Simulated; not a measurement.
# Li2Yb2F8, PBE: a self-consistent calculation at fixed positions

Program: an electronic-structure code (development build), plane waves with its own PAW datasets. The cell is strained, with displaced atoms. It was generated, and needn't be a real material.

## Input

Lengths are in Å, energies in eV and positions fractional. Keys for the starting density, mixing and convergence are left out.

```yaml
crystal:
  lattice:
    - [-0.002171, 5.116953, 0.010664]
    - [5.149717, -0.002171, -0.041209]
    - [2.616271, 2.546393, -5.397862]
  atoms:
    - { symbol: Li, position: [0.360923, 0.118762, 0.738366] }
    - { symbol: Li, position: [0.611094, 0.891335, 0.23509] }
    - { symbol: Yb, position: [0.878969, 0.627388, 0.73074] }
    - { symbol: Yb, position: [0.091932, 0.38028, 0.275876] }
    - { symbol: F, position: [0.848202, 0.652036, 0.082344] }
    - { symbol: F, position: [0.083243, 0.033659, 0.583476] }
    - { symbol: F, position: [0.576271, 0.210696, 0.132273] }
    - { symbol: F, position: [0.726313, 0.352489, 0.619853] }
    - { symbol: F, position: [0.112656, 0.336624, 0.929414] }
    - { symbol: F, position: [0.80348, 0.945301, 0.421688] }
    - { symbol: F, position: [0.44456, 0.779715, 0.882438] }
    - { symbol: F, position: [0.235051, 0.629127, 0.400358] }
kpoints:
  mp_grid: { grid: [4, 4, 4], shift: [0.5, 0.5, 0.0] }
magnetization:
  spin_polarized: false
scf:
  occupations: { method: fermi_dirac }
  lower_state_search: "off"
hamiltonian:
  pseudopotentials: { kind: paw }
  xc: pbe
basis:
  ecutwfc: 420
```

## Result

- Free energy: -34482.7344 eV per cell, -2873.5612 eV per atom (its zero depends on the PAW datasets)
- Energy extrapolated to zero smearing: -34482.4025 eV per cell
- Valence electrons: 110
- k-points at the start of the run: 32
- Spin: not polarised

Electrons near each atom are the smooth valence density's integral over a sphere (radii in Å: Li 1.40, Yb 1.40, F 0.96). The spheres may overlap, only waves up to 11 Å⁻¹ are summed, and the values aren't ionic charges.

| Atom | Electrons |
|---|---|
| Li 1 | 3.58 |
| Li 2 | 4.91 |
| Yb 3 | 22.22 |
| Yb 4 | 22.14 |
| F 5 | 6.74 |
| F 6 | 6.84 |
| F 7 | 6.75 |
| F 8 | 6.78 |
| F 9 | 6.73 |
| F 10 | 6.76 |
| F 11 | 6.73 |
| F 12 | 6.79 |

Long-wave Fourier components of the smooth valence density, as its integral over the cell times exp(-iG·r), in electrons:

| h k l | d, Å | Re | Im |
|---|---|---|---|
| 0 0 1 | 5.382 | -6.27 | 0.06 |
| 0 1 1 | 4.674 | -25.1 | 0.71 |
| 1 0 0 | 4.629 | 31.7 | 7.29 |
| 0 1 0 | 4.617 | -24.8 | 0.75 |
| 1 0 1 | 4.614 | -28.0 | -1.20 |
| 1 -1 0 | 3.631 | -8.34 | 2.69 |
| 1 1 1 | 3.628 | 0.51 | -1.70 |
| 1 -1 -1 | 3.030 | -34.9 | -6.73 |
| 1 1 2 | 3.020 | 30.9 | -2.83 |
| 1 1 0 | 2.997 | -32.1 | -0.78 |
| 1 -1 1 | 2.990 | 28.9 | 3.89 |
| 0 1 2 | 2.966 | 12.5 | -0.94 |
| 1 0 -1 | 2.943 | 3.54 | 0.02 |
| 1 0 2 | 2.932 | 6.59 | -1.57 |

This state isn't known to be the ground state.
